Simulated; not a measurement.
# Rb3F6Tl, LDA: a self-consistent calculation at fixed positions

Program: an electronic-structure code (development build), plane waves with its own PAW datasets. The cell is strained, with displaced atoms. It was generated, and needn't be a real material.

## Input

Lengths are in Å, energies in eV and positions fractional. Keys for the starting density, mixing and convergence are left out.

```yaml
crystal:
  lattice:
    - [0.009821, 6.56898, -0.023963]
    - [6.575896, 0.009821, -0.009775]
    - [3.299916, 3.306703, -4.762723]
  atoms:
    - { symbol: Rb, position: [0.494202, 0.497451, 0.000759] }
    - { symbol: F, position: [0.203553, 0.211464, 0.578592] }
    - { symbol: F, position: [0.785503, 0.791218, 0.414689] }
    - { symbol: Rb, position: [0.740953, 0.249195, 0.50065] }
    - { symbol: Rb, position: [0.248165, 0.754494, 0.505058] }
    - { symbol: F, position: [0.003896, 0.298911, 0.994872] }
    - { symbol: F, position: [0.284508, 0.999581, 0.005496] }
    - { symbol: F, position: [0.991725, 0.714509, 0.002791] }
    - { symbol: F, position: [0.714089, 7.2e-05, 0.996102] }
    - { symbol: Tl, position: [0.007671, 0.004128, 0.995184] }
kpoints:
  mp_grid: { grid: [4, 4, 4], shift: [0.0, 0.0, 0.0] }
magnetization:
  spin_polarized: false
scf:
  occupations: { method: fermi_dirac }
  lower_state_search: "off"
hamiltonian:
  pseudopotentials: { kind: paw }
  xc: lda
basis:
  ecutwfc: 420
```

## Result

- Free energy: -25424.8249 eV per cell, -2542.4825 eV per atom (its zero depends on the PAW datasets)
- Energy extrapolated to zero smearing: -25424.8249 eV per cell
- Valence electrons: 82
- k-points at the start of the run: 36
- Spin: not polarised

Electrons near each atom are the smooth valence density's integral over a sphere (radii in Å: Rb 1.40, F 0.96, Tl 1.40). The spheres may overlap, only waves up to 11 Å⁻¹ are summed, and the values aren't ionic charges.

| Atom | Electrons |
|---|---|
| Rb 1 | 7.43 |
| F 2 | 6.73 |
| F 3 | 6.72 |
| Rb 4 | 7.45 |
| Rb 5 | 7.45 |
| F 6 | 6.75 |
| F 7 | 6.80 |
| F 8 | 6.78 |
| F 9 | 6.75 |
| Tl 10 | 12.72 |

Long-wave Fourier components of the smooth valence density, as its integral over the cell times exp(-iG·r), in electrons:

| h k l | d, Å | Re | Im |
|---|---|---|---|
| 1 0 1 | 5.420 | 17.4 | 0.11 |
| 0 1 1 | 5.413 | 16.7 | 0.07 |
| 0 1 0 | 5.398 | 16.8 | -0.24 |
| 1 0 0 | 5.383 | 16.9 | -0.43 |
| 0 0 1 | 4.746 | 18.0 | 0.27 |
| 1 1 1 | 4.654 | 9.38 | 0.52 |
| 1 -1 0 | 4.641 | 10.4 | -0.24 |
| 1 1 2 | 3.335 | 5.44 | -0.66 |
| 1 -1 1 | 3.323 | 5.66 | -0.42 |
| 1 -1 -1 | 3.313 | 6.87 | -0.02 |
| 1 1 0 | 3.311 | 5.35 | -0.28 |
| 0 2 1 | 3.288 | 34.7 | 0.36 |
| 2 0 1 | 3.284 | 34.3 | 1.69 |
| 1 0 2 | 2.859 | 2.55 | -0.28 |

This state isn't known to be the ground state.
